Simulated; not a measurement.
# Ca, r2SCAN: a self-consistent calculation at fixed positions

Program: an electronic-structure code (development build), plane waves with its own PAW datasets. The system is an isolated atom, molecule or cluster in a periodic box.

## Input

Lengths are in Å, energies in eV and positions fractional. Keys for the starting density, mixing and convergence are left out.

```yaml
crystal:
  lattice:
    - [11.844247, 0.0, 0.0]
    - [0.0, 10.659293, 0.0]
    - [0.0, 0.0, 8.516895]
  atoms:
    - { symbol: Ca, position: [0.432075, 0.283286, 0.978461] }
kpoints:
  mp_grid: { grid: [1, 1, 1], shift: [0.0, 0.0, 0.0] }
magnetization:
  spin_polarized: false
scf:
  occupations: { method: fermi_dirac }
  lower_state_search: "off"
hamiltonian:
  pseudopotentials: { kind: paw }
  xc: r2scan
basis:
  ecutwfc: 500
```

## Result

- Free energy: -1819.6600 eV per cell, -1819.6600 eV per atom (its zero depends on the PAW datasets)
- Energy extrapolated to zero smearing: -1819.6599 eV per cell
- Valence electrons: 10
- k-points at the start of the run: 1
- Spin: not polarised

Electrons near each atom are the smooth valence density's integral over a sphere (radii in Å: Ca 1.40). The spheres may overlap, only waves up to 11 Å⁻¹ are summed, and the values aren't ionic charges.

| Atom | Electrons |
|---|---|
| Ca 1 | 8.17 |

Long-wave Fourier components of the smooth valence density, as its integral over the cell times exp(-iG·r), in electrons:

| h k l | d, Å | Re | Im |
|---|---|---|---|
| 1 0 0 | 11.844 | -8.53 | -3.88 |
| 0 1 0 | 10.659 | -1.92 | -9.03 |
| 0 0 1 | 8.517 | 8.74 | 1.19 |
| 1 1 0 | 7.923 | -1.88 | 8.52 |
| 1 -1 0 | 7.923 | 5.18 | -7.02 |
| 1 0 1 | 6.915 | -7.09 | -4.46 |
| 1 0 -1 | 6.915 | -8.02 | -2.41 |
| 0 1 1 | 6.654 | -0.61 | -8.25 |
| 0 1 -1 | 6.654 | -2.80 | -7.79 |
| 2 0 0 | 5.922 | 5.26 | 6.03 |
| 1 1 1 | 5.801 | -2.73 | 7.42 |
| 1 1 -1 | 5.801 | -0.65 | 7.88 |
| 1 -1 1 | 5.801 | 5.51 | -5.67 |
| 1 -1 -1 | 5.801 | 3.80 | -6.94 |

This state isn't known to be the ground state.
